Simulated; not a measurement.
# ZnIn2Te4, a composed functional: a self-consistent calculation at fixed positions

Program: an electronic-structure code (development build), plane waves with its own PAW datasets. The cell is a known structure type with other elements put in, at an estimated volume. It was generated, and needn't be a real material.

## Input

Lengths are in Å, energies in eV and positions fractional. Keys for the starting density, mixing and convergence are left out.

```yaml
crystal:
  lattice:
    - [0.0, 6.125834, 0.0]
    - [6.125834, 0.0, 0.0]
    - [3.062917, 3.062917, -6.121392]
  atoms:
    - { symbol: Zn, position: [0.0, 0.0, 0.0] }
    - { symbol: In, position: [0.5, 0.5, 0.0] }
    - { symbol: In, position: [0.75, 0.25, 0.5] }
    - { symbol: Te, position: [0.37, 0.39, 0.74] }
    - { symbol: Te, position: [0.61, 0.11, 0.26] }
    - { symbol: Te, position: [0.89, 0.87, 0.74] }
    - { symbol: Te, position: [0.13, 0.63, 0.26] }
kpoints:
  mp_grid: { grid: [4, 4, 3], shift: [0.5, 0.5, 0.5] }
magnetization:
  spin_polarized: false
scf:
  occupations: { method: fermi_dirac }
  lower_state_search: "off"
hamiltonian:
  pseudopotentials: { kind: paw }
  xc: { exchange: r2scan, correlation: pbe }
basis:
  ecutwfc: 500
```

## Result

- Free energy: -42528.9514 eV per cell, -6075.5645 eV per atom (its zero depends on the PAW datasets)
- Energy extrapolated to zero smearing: -42528.9514 eV per cell
- Valence electrons: 102
- k-points at the start of the run: 24
- Spin: not polarised

Electrons near each atom are the smooth valence density's integral over a sphere (radii in Å: Zn 1.40, In 1.40, Te 1.40). The spheres may overlap, only waves up to 11 Å⁻¹ are summed, and the values aren't ionic charges.

| Atom | Electrons |
|---|---|
| Zn 1 | 11.11 |
| In 2 | 11.57 |
| In 3 | 11.55 |
| Te 4 | 14.23 |
| Te 5 | 14.23 |
| Te 6 | 14.23 |
| Te 7 | 14.23 |

Long-wave Fourier components of the smooth valence density, as its integral over the cell times exp(-iG·r), in electrons:

| h k l | d, Å | Re | Im |
|---|---|---|---|
| 0 0 1 | 6.121 | 7.28 | 0.00 |
| 0 1 0 | 5.478 | -0.12 | -8.13 |
| 0 1 1 | 5.478 | -0.12 | 8.13 |
| 1 0 0 | 5.478 | -0.12 | 8.13 |
| 1 0 1 | 5.478 | -0.12 | -8.13 |
| 1 1 1 | 4.332 | 9.51 | 0.00 |
| 1 -1 0 | 4.332 | 9.51 | 0.00 |
| 1 1 0 | 3.536 | 26.3 | 42.6 |
| 1 1 2 | 3.536 | 26.3 | -42.6 |
| 1 -1 1 | 3.536 | 26.3 | 42.6 |
| 1 -1 -1 | 3.536 | 26.3 | -42.6 |
| 0 1 2 | 3.396 | 0.68 | -9.82 |
| 0 1 -1 | 3.396 | 0.68 | 9.82 |
| 1 0 2 | 3.396 | 0.68 | 9.82 |

This state isn't known to be the ground state.
